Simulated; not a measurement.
# Pd2Ga10, r2SCAN: a self-consistent calculation at fixed positions

Program: an electronic-structure code (development build), plane waves with its own PAW datasets. The cell is a crystal's, with a point defect. It was generated, and needn't be a real material.

## Input

Lengths are in Å, energies in eV and positions fractional. Keys for the starting density, mixing and convergence are left out.

```yaml
crystal:
  lattice:
    - [0.000989, 6.101852, -0.199433]
    - [6.438296, 0.000989, 0.088408]
    - [3.151067, 3.206114, -4.895163]
  atoms:
    - { symbol: Pd, position: [0.023365, 0.988343, 0.982086] }
    - { symbol: Ga, position: [0.494365, 0.492846, 0.011408] }
    - { symbol: Ga, position: [0.243004, 0.274791, 0.485331] }
    - { symbol: Pd, position: [0.758543, 0.760052, 0.511614] }
    - { symbol: Ga, position: [0.809649, 0.293192, 0.701057] }
    - { symbol: Ga, position: [0.270589, 0.504081, 0.738717] }
    - { symbol: Ga, position: [0.480008, 0.975275, 0.726798] }
    - { symbol: Ga, position: [0.981353, 0.795825, 0.72177] }
    - { symbol: Ga, position: [0.726074, 0.514711, 0.275956] }
    - { symbol: Ga, position: [0.243197, 0.725852, 0.272716] }
    - { symbol: Ga, position: [0.001999, 0.196382, 0.295464] }
    - { symbol: Ga, position: [0.511083, 0.023178, 0.249051] }
kpoints:
  mp_grid: { grid: [4, 4, 4], shift: [0.5, 0.0, 0.0] }
magnetization:
  spin_polarized: false
scf:
  occupations: { method: fermi_dirac }
  lower_state_search: "off"
hamiltonian:
  pseudopotentials: { kind: paw }
  xc: r2scan
basis:
  ecutwfc: 500
```

## Result

- Free energy: -51874.3827 eV per cell, -4322.8652 eV per atom (its zero depends on the PAW datasets)
- Energy extrapolated to zero smearing: -51874.3319 eV per cell
- Valence electrons: 166
- k-points at the start of the run: 32
- Spin: not polarised

Electrons near each atom are the smooth valence density's integral over a sphere (radii in Å: Pd 1.40, Ga 1.40). The spheres may overlap, only waves up to 11 Å⁻¹ are summed, and the values aren't ionic charges.

| Atom | Electrons |
|---|---|
| Pd 1 | 17.52 |
| Ga 2 | 12.39 |
| Ga 3 | 12.65 |
| Pd 4 | 17.73 |
| Ga 5 | 12.17 |
| Ga 6 | 12.04 |
| Ga 7 | 12.19 |
| Ga 8 | 12.23 |
| Ga 9 | 12.05 |
| Ga 10 | 12.22 |
| Ga 11 | 12.27 |
| Ga 12 | 12.12 |

Long-wave Fourier components of the smooth valence density, as the integral over the cell of the density times exp(-iG·r), in electrons:

| h k l | d, Å | Re | Im |
|---|---|---|---|
| 0 1 0 | 5.427 | 5.45 | 6.87 |
| 1 0 1 | 5.310 | -2.10 | -2.78 |
| 0 1 1 | 5.289 | 1.08 | -0.47 |
| 1 0 0 | 5.009 | 6.76 | 1.18 |
| 0 0 1 | 4.831 | -14.1 | 0.85 |
| 1 1 1 | 4.428 | 18.3 | -0.62 |
| 1 -1 0 | 4.421 | 18.8 | 1.25 |
| 1 -1 1 | 3.374 | 1.61 | -5.09 |
| 1 1 2 | 3.310 | 5.08 | 7.84 |
| 1 1 0 | 3.220 | 5.19 | -1.88 |
| 0 2 1 | 3.218 | 21.6 | -1.03 |
| 1 -1 -1 | 3.159 | 5.03 | -5.80 |
| 2 0 1 | 3.046 | 24.0 | -2.64 |
| 1 0 2 | 2.926 | 11.2 | 8.49 |

This state isn't known to be the ground state.
